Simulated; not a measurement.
# B2Tb, PBE: a self-consistent calculation at fixed positions

Program: an electronic-structure code (development build), plane waves with its own PAW datasets. The cell matches entry 1510844 of the Crystallography Open Database, at 0.984 times its volume per atom.

## Input

Lengths are in Å, energies in eV and positions fractional. Keys for the starting density, mixing and convergence are left out.

```yaml
crystal:
  lattice:
    - [3.278682, 0.0, 0.0]
    - [-1.639341, 2.839422, 0.0]
    - [0.0, 0.0, 3.868015]
  atoms:
    - { symbol: B, position: [0.3333, 0.6667, 0.5] }
    - { symbol: B, position: [0.6666, 0.3333, 0.5] }
    - { symbol: Tb, position: [0.0, 0.0, 0.0] }
kpoints:
  mp_grid: { grid: [6, 6, 5], shift: [0.0, 0.0, 0.5] }
magnetization:
  spin_polarized: false
scf:
  occupations: { method: fermi_dirac }
  lower_state_search: "off"
hamiltonian:
  pseudopotentials: { kind: paw }
  xc: pbe
basis:
  ecutwfc: 420
```

## Result

- Free energy: -10251.9526 eV per cell, -3417.3175 eV per atom (its zero depends on the PAW datasets)
- Energy extrapolated to zero smearing: -10251.6136 eV per cell
- Valence electrons: 25
- k-points at the start of the run: 39
- Spin: not polarised

Electrons near each atom are the smooth valence density's integral over a sphere (radii in Å: B 1.15, Tb 1.40). The spheres may overlap, only waves up to 11 Å⁻¹ are summed, and the values aren't ionic charges.

| Atom | Electrons |
|---|---|
| B 1 | 2.95 |
| B 2 | 2.95 |
| Tb 3 | 17.10 |

Long-wave Fourier components of the smooth valence density, as its integral over the cell times exp(-iG·r), in electrons:

| h k l | d, Å | Re | Im |
|---|---|---|---|
| 0 0 1 | 3.868 | 9.94 | 0.00 |
| 0 1 0 | 2.839 | 9.81 | 0.00 |
| 1 0 0 | 2.839 | 9.81 | 0.00 |
| 1 -1 0 | 2.839 | 9.81 | 0.00 |
| 0 1 1 | 2.289 | 9.81 | 0.00 |
| 0 1 -1 | 2.289 | 9.81 | 0.00 |
| 1 0 1 | 2.289 | 9.81 | 0.00 |
| 1 0 -1 | 2.289 | 9.81 | 0.00 |
| 1 -1 1 | 2.289 | 9.81 | 0.00 |
| 1 -1 -1 | 2.289 | 9.81 | 0.00 |
| 0 0 2 | 1.934 | 8.02 | 0.00 |
| 1 1 0 | 1.639 | 5.75 | 0.00 |
| 1 -2 0 | 1.639 | 5.75 | 0.00 |
| 2 -1 0 | 1.639 | 5.75 | 0.00 |

This state isn't known to be the ground state.
